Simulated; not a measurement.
# Cu4Sb4S8, r2SCAN: a self-consistent calculation at fixed positions

Program: an electronic-structure code (development build), plane waves with its own PAW datasets. The cell matches entry 9003580 of the Crystallography Open Database, at 1.049 times its volume per atom.

## Input

Lengths are in Å, energies in eV and positions fractional. Keys for the starting density, mixing and convergence are left out.

```yaml
crystal:
  lattice:
    - [6.11432441, 0.0, 0.0]
    - [0.0, 3.85655576, 0.0]
    - [0.0, 0.0, 14.7270077]
  atoms:
    - { symbol: Cu, position: [0.7478, 0.75, 0.1724] }
    - { symbol: Cu, position: [0.7522, 0.25, 0.6724] }
    - { symbol: Cu, position: [0.2478, 0.75, 0.3276] }
    - { symbol: Cu, position: [0.2522, 0.25, 0.8276] }
    - { symbol: Sb, position: [0.226, 0.25, 0.06333] }
    - { symbol: Sb, position: [0.274, 0.75, 0.56333] }
    - { symbol: Sb, position: [0.726, 0.25, 0.43667] }
    - { symbol: Sb, position: [0.774, 0.75, 0.93667] }
    - { symbol: S, position: [0.6221, 0.25, 0.095] }
    - { symbol: S, position: [0.8779, 0.75, 0.595] }
    - { symbol: S, position: [0.1221, 0.25, 0.405] }
    - { symbol: S, position: [0.3779, 0.75, 0.905] }
    - { symbol: S, position: [0.1294, 0.75, 0.1756] }
    - { symbol: S, position: [0.3706, 0.25, 0.6756] }
    - { symbol: S, position: [0.6294, 0.75, 0.3244] }
    - { symbol: S, position: [0.8706, 0.25, 0.8244] }
kpoints:
  mp_grid: { grid: [3, 5, 2], shift: [0.5, 0.5, 0.5] }
magnetization:
  spin_polarized: false
scf:
  occupations: { method: fermi_dirac }
  lower_state_search: "off"
hamiltonian:
  pseudopotentials: { kind: paw }
  xc: r2scan
basis:
  ecutwfc: 500
```

## Result

- Free energy: -59772.8829 eV per cell, -3735.8052 eV per atom (its zero depends on the PAW datasets)
- Energy extrapolated to zero smearing: -59772.8814 eV per cell
- Valence electrons: 184
- k-points at the start of the run: 6
- Spin: not polarised

Electrons near each atom are the smooth valence density's integral over a sphere (radii in Å: Cu 1.40, Sb 1.40, S 1.32). The spheres may overlap, only waves up to 11 Å⁻¹ are summed, and the values aren't ionic charges.

| Atom | Electrons |
|---|---|
| Cu 1 | 18.59 |
| Cu 2 | 18.59 |
| Cu 3 | 18.59 |
| Cu 4 | 18.59 |
| Sb 5 | 12.93 |
| Sb 6 | 12.93 |
| Sb 7 | 12.93 |
| Sb 8 | 12.93 |
| S 9 | 5.38 |
| S 10 | 5.38 |
| S 11 | 5.38 |
| S 12 | 5.38 |
| S 13 | 5.36 |
| S 14 | 5.36 |
| S 15 | 5.36 |
| S 16 | 5.36 |

Long-wave Fourier components of the smooth valence density, as its integral over the cell times exp(-iG·r), in electrons:

| h k l | d, Å | Re | Im |
|---|---|---|---|
| 0 0 2 | 7.364 | -7.82 | 0.00 |
| 1 0 1 | 5.647 | 0.93 | 0.00 |
| 1 0 -1 | 5.647 | 0.93 | 0.00 |
| 1 0 2 | 4.704 | 24.3 | 0.00 |
| 1 0 -2 | 4.704 | -24.3 | 0.00 |
| 1 0 3 | 3.828 | -4.15 | 0.00 |
| 1 0 -3 | 3.828 | -4.15 | 0.00 |
| 0 1 1 | 3.731 | 44.8 | 0.00 |
| 0 1 -1 | 3.731 | -44.8 | 0.00 |
| 0 0 4 | 3.682 | -38.2 | 0.00 |
| 1 1 1 | 3.185 | -51.2 | 0.00 |
| 1 1 -1 | 3.185 | -51.2 | 0.00 |
| 1 -1 1 | 3.185 | 51.2 | 0.00 |
| 1 -1 -1 | 3.185 | 51.2 | 0.00 |

This state isn't known to be the ground state.
